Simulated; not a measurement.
# Au2S6Cs2, r2SCAN: a self-consistent calculation at fixed positions

Program: an electronic-structure code (development build), plane waves with its own PAW datasets. The cell is a known structure type with other elements put in, at an estimated volume. It was generated, and needn't be a real material.

## Input

Lengths are in Å, energies in eV and positions fractional. Keys for the starting density, mixing and convergence are left out.

```yaml
crystal:
  lattice:
    - [0.0, 7.122358, 0.0]
    - [7.122358, 0.0, 0.0]
    - [3.561179, 3.561179, -5.198187]
  atoms:
    - { symbol: Au, position: [0.0, 0.0, 0.0] }
    - { symbol: Au, position: [0.5, 0.5, 0.0] }
    - { symbol: S, position: [0.2258, 0.2258, 0.0] }
    - { symbol: S, position: [0.2258, 0.7742, 0.0] }
    - { symbol: S, position: [0.7742, 0.7742, 0.0] }
    - { symbol: S, position: [0.7742, 0.2258, 0.0] }
    - { symbol: S, position: [0.7139, 0.7139, 0.5722] }
    - { symbol: S, position: [0.2861, 0.2861, 0.4278] }
    - { symbol: Cs, position: [0.75, 0.25, 0.5] }
    - { symbol: Cs, position: [0.25, 0.75, 0.5] }
kpoints:
  mp_grid: { grid: [3, 3, 4], shift: [0.0, 0.0, 0.5] }
magnetization:
  spin_polarized: false
scf:
  occupations: { method: cold, width: 0.0399 }
  lower_state_search: "off"
hamiltonian:
  pseudopotentials: { kind: paw }
  xc: r2scan
basis:
  ecutwfc: 500
```

## Result

- Free energy: -43132.9036 eV per cell, -4313.2904 eV per atom (its zero depends on the PAW datasets)
- Energy extrapolated to zero smearing: -43132.9031 eV per cell
- Valence electrons: 92
- k-points at the start of the run: 12
- Spin: not polarised

Electrons near each atom are the smooth valence density's integral over a sphere (radii in Å: Au 1.40, S 1.32, Cs 1.40). The spheres may overlap, only waves up to 11 Å⁻¹ are summed, and the values aren't ionic charges.

| Atom | Electrons |
|---|---|
| Au 1 | 18.24 |
| Au 2 | 18.00 |
| S 3 | 5.21 |
| S 4 | 5.20 |
| S 5 | 5.21 |
| S 6 | 5.20 |
| S 7 | 5.24 |
| S 8 | 5.24 |
| Cs 9 | 6.70 |
| Cs 10 | 6.70 |

Long-wave Fourier components of the smooth valence density, as its integral over the cell times exp(-iG·r), in electrons:

| h k l | d, Å | Re | Im |
|---|---|---|---|
| 0 1 0 | 5.876 | 0.75 | 0.00 |
| 0 1 1 | 5.876 | 0.75 | 0.00 |
| 1 0 0 | 5.876 | 0.75 | 0.00 |
| 1 0 1 | 5.876 | 0.75 | 0.00 |
| 0 0 1 | 5.198 | 29.6 | 0.00 |
| 1 1 1 | 5.036 | 28.9 | 0.00 |
| 1 -1 0 | 5.036 | 29.0 | 0.00 |
| 1 1 0 | 3.617 | 29.1 | 0.00 |
| 1 1 2 | 3.617 | 29.1 | 0.00 |
| 1 -1 1 | 3.617 | 29.1 | 0.00 |
| 1 -1 -1 | 3.617 | 29.1 | 0.00 |
| 0 2 1 | 3.561 | 28.4 | 0.00 |
| 2 0 1 | 3.561 | 28.4 | 0.00 |
| 0 1 2 | 3.116 | 5.12 | 0.00 |

This state isn't known to be the ground state.
